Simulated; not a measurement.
# Li16F15, PBE: a self-consistent calculation at fixed positions

Program: an electronic-structure code (development build), plane waves with its own PAW datasets. The cell is a crystal's, with a point defect. It was generated, and needn't be a real material.

## Input

Lengths are in Å, energies in eV and positions fractional. Keys for the starting density, mixing and convergence are left out.

```yaml
crystal:
  lattice:
    - [-4.02096964, 4.02096964, 4.02096964]
    - [4.02096964, -4.02096964, 4.02096964]
    - [4.02096964, 4.02096964, -4.02096964]
  atoms:
    - { symbol: Li, position: [0.0, 0.0, 0.0], spin: 0.1667 }
    - { symbol: Li, position: [0.0, 0.25, 0.75], spin: 0.1667 }
    - { symbol: Li, position: [0.0, 0.5, 0.5] }
    - { symbol: Li, position: [0.0, 0.75, 0.25] }
    - { symbol: Li, position: [0.25, 0.0, 0.75], spin: 0.1667 }
    - { symbol: Li, position: [0.25, 0.25, 0.5] }
    - { symbol: Li, position: [0.25, 0.5, 0.25], spin: 0.1667 }
    - { symbol: Li, position: [0.25, 0.75, 0.0] }
    - { symbol: Li, position: [0.5, 0.0, 0.5] }
    - { symbol: Li, position: [0.5, 0.25, 0.25], spin: 0.1667 }
    - { symbol: Li, position: [0.5, 0.5, 0.0], spin: 0.1667 }
    - { symbol: Li, position: [0.5, 0.75, 0.75] }
    - { symbol: Li, position: [0.75, 0.0, 0.25] }
    - { symbol: Li, position: [0.75, 0.25, 0.0] }
    - { symbol: Li, position: [0.75, 0.5, 0.75] }
    - { symbol: Li, position: [0.75, 0.75, 0.5] }
    - { symbol: F, position: [0.5, 0.5, 0.5] }
    - { symbol: F, position: [0.5, 0.75, 0.25] }
    - { symbol: F, position: [0.5, 0.0, 0.0] }
    - { symbol: F, position: [0.5, 0.25, 0.75] }
    - { symbol: F, position: [0.75, 0.5, 0.25] }
    - { symbol: F, position: [0.75, 0.75, 0.0] }
    - { symbol: F, position: [0.75, 0.0, 0.75] }
    - { symbol: F, position: [0.75, 0.25, 0.5] }
    - { symbol: F, position: [0.0, 0.5, 0.0] }
    - { symbol: F, position: [0.0, 0.75, 0.75] }
    - { symbol: F, position: [0.0, 0.0, 0.5] }
    - { symbol: F, position: [0.0, 0.25, 0.25] }
    - { symbol: F, position: [0.25, 0.5, 0.75] }
    - { symbol: F, position: [0.25, 0.75, 0.5] }
    - { symbol: F, position: [0.25, 0.0, 0.25] }
kpoints:
  mp_grid: { grid: [3, 3, 3], shift: [0.5, 0.5, 0.5] }
magnetization:
  spin_polarized: true
scf:
  occupations: { method: fermi_dirac, width: 0.0595 }
hamiltonian:
  pseudopotentials: { kind: paw }
  xc: pbe
basis:
  ecutwfc: 420
```

## Result

- Free energy: -15446.0908 eV per cell, -498.2610 eV per atom (its zero depends on the PAW datasets)
- Energy extrapolated to zero smearing: -15446.0908 eV per cell
- Valence electrons: 153
- k-points at the start of the run: 4
- Spin: collinear
- Total spin moment of the cell: about 1.0 μB

Electrons near each atom are the smooth valence density's integral over a sphere (radii in Å: Li 1.40, F 0.96). The spheres may overlap, only waves up to 11 Å⁻¹ are summed, and the values aren't ionic charges. The spin moments are the program's own, from other spheres that don't overlap.

| Atom | Electrons | Spin moment, μB |
|---|---|---|
| Li 1 | 3.47 | 0.02 |
| Li 2 | 3.47 | 0.02 |
| Li 3 | 3.64 | 0.00 |
| Li 4 | 3.64 | 0.00 |
| Li 5 | 3.47 | 0.02 |
| Li 6 | 3.64 | 0.00 |
| Li 7 | 3.47 | 0.02 |
| Li 8 | 3.64 | 0.00 |
| Li 9 | 3.64 | 0.00 |
| Li 10 | 3.47 | 0.02 |
| Li 11 | 3.47 | 0.02 |
| Li 12 | 3.64 | 0.00 |
| Li 13 | 3.64 | 0.00 |
| Li 14 | 3.64 | 0.00 |
| Li 15 | 3.64 | 0.00 |
| Li 16 | 3.64 | 0.00 |
| F 17 | 6.76 | 0.01 |
| F 18 | 6.76 | 0.01 |
| F 19 | 6.76 | 0.01 |
| F 20 | 6.76 | 0.01 |
| F 21 | 6.76 | 0.01 |
| F 22 | 6.76 | 0.00 |
| F 23 | 6.76 | 0.01 |
| F 24 | 6.76 | 0.00 |
| F 25 | 6.76 | 0.01 |
| F 26 | 6.76 | 0.01 |
| F 27 | 6.76 | 0.01 |
| F 28 | 6.76 | 0.01 |
| F 29 | 6.76 | 0.01 |
| F 30 | 6.76 | 0.00 |
| F 31 | 6.76 | 0.01 |

Long-wave Fourier components of the smooth valence density, as its integral over the cell times exp(-iG·r), in electrons:

| h k l | d, Å | Re | Im |
|---|---|---|---|
| 0 0 1 | 5.686 | -6.50 | 0.00 |
| 0 1 0 | 5.686 | 0.00 | 6.50 |
| 0 1 -1 | 5.686 | 0.00 | 6.50 |
| 1 0 0 | 5.686 | 0.00 | 6.50 |
| 1 0 -1 | 5.686 | 0.00 | 6.50 |
| 1 -1 0 | 5.686 | -6.50 | 0.00 |
| 1 1 -1 | 4.021 | 6.06 | 0.00 |
| 1 -1 1 | 4.021 | -6.06 | 0.00 |
| 1 -1 -1 | 4.021 | -6.06 | 0.00 |
| 0 1 1 | 3.283 | 0.00 | 5.65 |
| 0 1 -2 | 3.283 | 0.00 | 5.65 |
| 0 2 -1 | 3.283 | 5.65 | 0.00 |
| 1 0 1 | 3.283 | 0.00 | 5.65 |
| 1 0 -2 | 3.283 | 0.00 | 5.65 |

This state isn't known to be the ground state.
